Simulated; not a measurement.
# H8Si32, r2SCAN: a self-consistent calculation at fixed positions

Program: an electronic-structure code (development build), plane waves with its own PAW datasets. The cell is a slab in vacuum. It was generated, and needn't be a real material.

## Input

Lengths are in Å, energies in eV and positions fractional. Keys for the starting density, mixing and convergence are left out.

```yaml
crystal:
  lattice:
    - [5.455472, 0.0, 0.0]
    - [-2.368787, -5.374431, 0.0]
    - [0.0, 0.0, 35.38929447]
  atoms:
    - { symbol: H, position: [0.593663, 0.800971, 0.31089651] }
    - { symbol: H, position: [0.093076, 0.324209, 0.44487929] }
    - { symbol: H, position: [0.67073, 0.803848, 0.5807479] }
    - { symbol: H, position: [0.172257, 0.258356, 0.71982165] }
    - { symbol: H, position: [0.077418, 0.838091, 0.24018563] }
    - { symbol: H, position: [0.630921, 0.326917, 0.37557815] }
    - { symbol: H, position: [0.121816, 0.790976, 0.51343615] }
    - { symbol: H, position: [0.647659, 0.294231, 0.65058079] }
    - { symbol: Si, position: [0.341598, 0.881332, 0.35445995] }
    - { symbol: Si, position: [0.873913, 0.35971, 0.48218548] }
    - { symbol: Si, position: [0.369326, 0.824975, 0.62566465] }
    - { symbol: Si, position: [0.925425, 0.319748, 0.75981437] }
    - { symbol: Si, position: [0.354884, 0.406374, 0.34037805] }
    - { symbol: Si, position: [0.914401, 0.911223, 0.46998942] }
    - { symbol: Si, position: [0.438972, 0.368955, 0.60831888] }
    - { symbol: Si, position: [0.919812, 0.830683, 0.74493487] }
    - { symbol: Si, position: [0.683464, 0.584386, 0.2692305] }
    - { symbol: Si, position: [0.197965, 0.079557, 0.40374579] }
    - { symbol: Si, position: [0.649377, 0.527018, 0.53898064] }
    - { symbol: Si, position: [0.246516, 0.072307, 0.67566464] }
    - { symbol: Si, position: [0.179392, 0.58838, 0.28352261] }
    - { symbol: Si, position: [0.693252, 0.08478, 0.41896536] }
    - { symbol: Si, position: [0.202262, 0.544702, 0.55899594] }
    - { symbol: Si, position: [0.766023, 0.04932, 0.69557019] }
    - { symbol: Si, position: [0.861574, 0.266453, 0.33201239] }
    - { symbol: Si, position: [0.366172, 0.718799, 0.47445976] }
    - { symbol: Si, position: [0.896824, 0.199431, 0.60923088] }
    - { symbol: Si, position: [0.405409, 0.661693, 0.7514317] }
    - { symbol: Si, position: [0.502357, 0.071682, 0.26822962] }
    - { symbol: Si, position: [0.041418, 0.562962, 0.4040789] }
    - { symbol: Si, position: [0.555798, 0.008092, 0.53766056] }
    - { symbol: Si, position: [0.089292, 0.531833, 0.67540959] }
    - { symbol: Si, position: [0.000896, 0.054743, 0.28453045] }
    - { symbol: Si, position: [0.534993, 0.538119, 0.42289237] }
    - { symbol: Si, position: [0.041875, 0.035661, 0.55928036] }
    - { symbol: Si, position: [0.54124, 0.503443, 0.68809952] }
    - { symbol: Si, position: [0.823909, 0.708437, 0.34970209] }
    - { symbol: Si, position: [0.37359, 0.227356, 0.48846205] }
    - { symbol: Si, position: [0.906742, 0.724607, 0.62235981] }
    - { symbol: Si, position: [0.411358, 0.187248, 0.75790535] }
kpoints:
  mp_grid: { grid: [4, 4, 1], shift: [0.5, 0.5, 0.0] }
magnetization:
  spin_polarized: false
scf:
  occupations: { method: fermi_dirac, width: 0.0193 }
  lower_state_search: "off"
hamiltonian:
  pseudopotentials: { kind: paw }
  xc: r2scan
efield:
  axis: 3
  dipole_correction: true
basis:
  ecutwfc: 500
```

## Result

- Free energy: -20537.9532 eV per cell, -513.4488 eV per atom (its zero depends on the PAW datasets)
- Energy extrapolated to zero smearing: -20537.9403 eV per cell
- Valence electrons: 136
- k-points at the start of the run: 8
- Spin: not polarised

Electrons near each atom are the smooth valence density's integral over a sphere (radii in Å: H 0.66, Si 1.40). The spheres may overlap, only waves up to 11 Å⁻¹ are summed, and the values aren't ionic charges.

| Atom | Electrons |
|---|---|
| H 1 | 0.56 |
| H 2 | 0.61 |
| H 3 | 0.57 |
| H 4 | 0.59 |
| H 5 | 0.52 |
| H 6 | 0.57 |
| H 7 | 0.55 |
| H 8 | 0.58 |
| Si 9 | 3.19 |
| Si 10 | 3.22 |
| Si 11 | 3.27 |
| Si 12 | 3.00 |
| Si 13 | 3.22 |
| Si 14 | 3.15 |
| Si 15 | 3.19 |
| Si 16 | 3.04 |
| Si 17 | 2.94 |
| Si 18 | 3.22 |
| Si 19 | 3.13 |
| Si 20 | 3.24 |
| Si 21 | 3.07 |
| Si 22 | 3.12 |
| Si 23 | 3.14 |
| Si 24 | 3.12 |
| Si 25 | 3.26 |
| Si 26 | 3.16 |
| Si 27 | 3.21 |
| Si 28 | 3.02 |
| Si 29 | 2.89 |
| Si 30 | 3.17 |
| Si 31 | 3.10 |
| Si 32 | 3.17 |
| Si 33 | 3.12 |
| Si 34 | 3.15 |
| Si 35 | 3.24 |
| Si 36 | 3.23 |
| Si 37 | 3.21 |
| Si 38 | 3.25 |
| Si 39 | 3.26 |
| Si 40 | 2.96 |

Long-wave Fourier components of the smooth valence density, as its integral over the cell times exp(-iG·r), in electrons:

| h k l | d, Å | Re | Im |
|---|---|---|---|
| 0 0 1 | 35.389 | -78.1 | 5.91 |
| 0 0 2 | 17.695 | -10.7 | 2.04 |
| 0 0 3 | 11.796 | 22.7 | -5.65 |
| 0 0 4 | 8.847 | 8.88 | -2.88 |
| 0 0 5 | 7.078 | -9.30 | 3.39 |
| 0 0 6 | 5.898 | -7.97 | 5.59 |
| 0 1 0 | 5.374 | -1.34 | -1.40 |
| 0 1 1 | 5.314 | 3.87 | 0.55 |
| 0 1 -1 | 5.314 | -1.81 | 0.87 |
| 0 1 2 | 5.143 | 0.63 | -0.94 |
| 0 1 -2 | 5.143 | -0.44 | 0.83 |
| 0 0 7 | 5.056 | 4.06 | -4.24 |
| 1 0 0 | 4.992 | 0.27 | -1.49 |
| 1 0 1 | 4.943 | 1.48 | 0.73 |

This state isn't known to be the ground state.
